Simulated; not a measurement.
# Si2Ni2Y, a composed functional: a self-consistent calculation at fixed positions

Program: an electronic-structure code (development build), plane waves with its own PAW datasets. The cell is strained, with displaced atoms. It was generated, and needn't be a real material.

## Input

Lengths are in Å, energies in eV and positions fractional. Keys for the starting density, mixing and convergence are left out.

```yaml
crystal:
  lattice:
    - [-0.023186, 3.945576, 0.011208]
    - [4.047794, -0.023186, 0.087038]
    - [1.907326, 1.947677, -4.815217]
  atoms:
    - { symbol: Si, position: [0.431229, 0.359236, 0.280627] }
    - { symbol: Si, position: [0.589709, 0.626066, 0.833595] }
    - { symbol: Ni, position: [0.713957, 0.199062, 0.529436], spin: 2.0 }
    - { symbol: Ni, position: [0.244095, 0.713551, 0.476635], spin: -2.0 }
    - { symbol: "Y", position: [0.029928, 0.970431, 0.987528] }
kpoints:
  mp_grid: { grid: [5, 5, 4], shift: [0, 0, 0] }
magnetization:
  spin_polarized: true
scf:
  occupations: { method: fermi_dirac }
hamiltonian:
  pseudopotentials: { kind: paw }
  xc: { preset: r2scan0, exx: 0.216 }
basis:
  ecutwfc: 500
```

## Result

- Free energy: -16824.8361 eV per cell, -3364.9672 eV per atom (its zero depends on the PAW datasets)
- Energy extrapolated to zero smearing: -16824.8298 eV per cell
- Valence electrons: 55
- k-points at the start of the run: 51
- Spin: collinear
- Total spin moment of the cell: about -1.3 μB

Electrons near each atom are the smooth valence density's integral over a sphere (radii in Å: Si 1.40, Ni 1.38, Y 1.40). The spheres may overlap, only waves up to 11 Å⁻¹ are summed, and the values aren't ionic charges. The spin moments are the program's own, from other spheres that don't overlap.

| Atom | Electrons | Spin moment, μB |
|---|---|---|
| Si 1 | 4.31 | 0.01 |
| Si 2 | 3.71 | -0.02 |
| Ni 3 | 17.95 | -0.68 |
| Ni 4 | 17.80 | -0.78 |
| Y 5 | 8.92 | -0.02 |

Long-wave Fourier components of the smooth valence density, as its integral over the cell times exp(-iG·r), in electrons:

| h k l | d, Å | Re | Im |
|---|---|---|---|
| 0 0 1 | 4.861 | -23.0 | 0.92 |
| 0 1 0 | 3.793 | 5.36 | 1.50 |
| 0 1 1 | 3.679 | 6.88 | 3.56 |
| 1 0 0 | 3.663 | 0.42 | -1.35 |
| 1 0 1 | 3.648 | 2.33 | -0.07 |
| 1 -1 0 | 2.841 | -20.1 | 1.83 |
| 1 1 1 | 2.808 | -18.1 | -10.4 |
| 0 1 -1 | 2.584 | -0.04 | -0.79 |
| 1 0 -1 | 2.512 | 10.6 | -0.08 |
| 1 0 2 | 2.497 | 10.3 | -0.08 |
| 1 -1 1 | 2.481 | 27.8 | -5.03 |
| 0 1 2 | 2.477 | -2.73 | -0.54 |
| 1 1 0 | 2.468 | 26.5 | 9.62 |
| 0 0 2 | 2.430 | 26.0 | 0.41 |

This state isn't known to be the ground state.
